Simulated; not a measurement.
# YBiPt, PBE: a self-consistent calculation at fixed positions

Program: an electronic-structure code (development build), plane waves with its own PAW datasets. The cell is a known structure type with other elements put in, then strained and with its atoms displaced. It was generated, and needn't be a real material.

## Input

Lengths are in Å, energies in eV and positions fractional. Keys for the starting density, mixing and convergence are left out.

```yaml
crystal:
  lattice:
    - [-0.043958, 3.298931, 3.414245]
    - [3.327129, -0.003929, 3.374215]
    - [3.341686, 3.273458, -0.018485]
  atoms:
    - { symbol: "Y", position: [0.505086, 0.546538, 0.453208] }
    - { symbol: Bi, position: [0.034393, 0.006196, 0.998495] }
    - { symbol: Pt, position: [0.213737, 0.25619, 0.250098] }
kpoints:
  mp_grid: { grid: [5, 5, 5], shift: [0.5, 0.5, 0.5] }
magnetization:
  spin_polarized: false
scf:
  occupations: { method: fermi_dirac }
  lower_state_search: "off"
hamiltonian:
  pseudopotentials: { kind: paw }
  xc: pbe
basis:
  ecutwfc: 420
```

## Result

- Free energy: -28770.8618 eV per cell, -9590.2873 eV per atom (its zero depends on the PAW datasets)
- Energy extrapolated to zero smearing: -28770.8580 eV per cell
- Valence electrons: 44
- k-points at the start of the run: 63
- Spin: not polarised

Electrons near each atom are the smooth valence density's integral over a sphere (radii in Å: Y 1.40, Bi 1.40, Pt 1.40). The spheres may overlap, only waves up to 11 Å⁻¹ are summed, and the values aren't ionic charges.

| Atom | Electrons |
|---|---|
| Y 1 | 8.97 |
| Bi 2 | 13.01 |
| Pt 3 | 17.15 |

Long-wave Fourier components of the smooth valence density, as the integral over the cell of the density times exp(-iG·r), in electrons:

| h k l | d, Å | Re | Im |
|---|---|---|---|
| 1 0 0 | 3.908 | 6.03 | -14.9 |
| 0 0 1 | 3.868 | 3.48 | -15.1 |
| 0 1 0 | 3.848 | 3.00 | -11.6 |
| 1 1 1 | 3.841 | 0.42 | 10.8 |
| 1 1 0 | 3.403 | 2.47 | -6.46 |
| 0 1 1 | 3.356 | 2.77 | 0.22 |
| 1 0 1 | 3.288 | 2.57 | -2.92 |
| 1 0 -1 | 2.410 | 17.8 | -0.66 |
| 2 1 1 | 2.372 | 16.6 | 0.57 |
| 1 2 1 | 2.369 | 17.4 | -1.57 |
| 1 -1 0 | 2.359 | 17.2 | 2.13 |
| 0 1 -1 | 2.357 | 17.1 | -2.68 |
| 1 1 2 | 2.338 | 17.2 | 1.20 |
| 2 1 0 | 2.058 | -1.49 | 4.98 |

This state isn't known to be the ground state.
